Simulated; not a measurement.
# As2Li2O6, r2SCAN: a self-consistent calculation at fixed positions

Program: an electronic-structure code (development build), plane waves with its own PAW datasets. The cell is strained, with displaced atoms. It was generated, and needn't be a real material.

## Input

Lengths are in Å, energies in eV and positions fractional. Keys for the starting density, mixing and convergence are left out.

```yaml
crystal:
  lattice:
    - [2.357202, 4.068012, -0.01746]
    - [-2.334095, 4.054671, -0.009704]
    - [-0.015343, -2.723012, 4.629974]
  atoms:
    - { symbol: As, position: [0.323872, 0.341542, 0.004771] }
    - { symbol: As, position: [0.674592, 0.650665, 0.983327] }
    - { symbol: Li, position: [0.122029, 0.13149, 0.407895] }
    - { symbol: Li, position: [0.878387, 0.852733, 0.573127] }
    - { symbol: O, position: [0.277836, 0.561666, 0.788853] }
    - { symbol: O, position: [0.920677, 0.296777, 0.766711] }
    - { symbol: O, position: [0.530858, 0.947908, 0.766009] }
    - { symbol: O, position: [0.721172, 0.420432, 0.217216] }
    - { symbol: O, position: [0.080519, 0.69319, 0.210737] }
    - { symbol: O, position: [0.444644, 0.070366, 0.210117] }
kpoints:
  mp_grid: { grid: [5, 5, 4], shift: [0.5, 0.5, 0.5] }
magnetization:
  spin_polarized: false
scf:
  occupations: { method: cold, width: 0.0312 }
  lower_state_search: "off"
hamiltonian:
  pseudopotentials: { kind: paw }
  xc: r2scan
basis:
  ecutwfc: 500
```

## Result

- Free energy: -13551.6634 eV per cell, -1355.1663 eV per atom (its zero depends on the PAW datasets)
- Energy extrapolated to zero smearing: -13551.6634 eV per cell
- Valence electrons: 72
- k-points at the start of the run: 50
- Spin: not polarised

Electrons near each atom are the smooth valence density's integral over a sphere (radii in Å: As 1.40, Li 1.40, O 0.95). The spheres may overlap, only waves up to 11 Å⁻¹ are summed, and the values aren't ionic charges.

| Atom | Electrons |
|---|---|
| As 1 | 17.30 |
| As 2 | 16.39 |
| Li 3 | 3.76 |
| Li 4 | 3.52 |
| O 5 | 5.92 |
| O 6 | 5.94 |
| O 7 | 5.86 |
| O 8 | 5.86 |
| O 9 | 5.98 |
| O 10 | 5.89 |

Long-wave Fourier components of the smooth valence density, as the integral over the cell of the density times exp(-iG·r), in electrons:

| h k l | d, Å | Re | Im |
|---|---|---|---|
| 0 0 1 | 4.621 | 26.2 | 0.90 |
| 1 1 -1 | 3.904 | -12.8 | 1.40 |
| 1 0 0 | 3.901 | -9.75 | -0.84 |
| 0 1 0 | 3.889 | -12.9 | -1.36 |
| 1 0 -1 | 3.521 | -12.2 | -0.33 |
| 0 1 -1 | 3.499 | -13.8 | -0.01 |
| 1 1 0 | 3.494 | -12.8 | -0.13 |
| 1 1 -2 | 2.645 | -12.0 | 0.08 |
| 0 1 1 | 2.633 | -13.9 | -0.53 |
| 1 0 1 | 2.631 | -11.1 | -1.43 |
| 2 1 -1 | 2.351 | 10.9 | -0.19 |
| 1 -1 0 | 2.346 | 6.30 | -0.99 |
| 1 2 -1 | 2.339 | 10.0 | 0.25 |
| 0 0 2 | 2.310 | -2.24 | -0.32 |

This state isn't known to be the ground state.
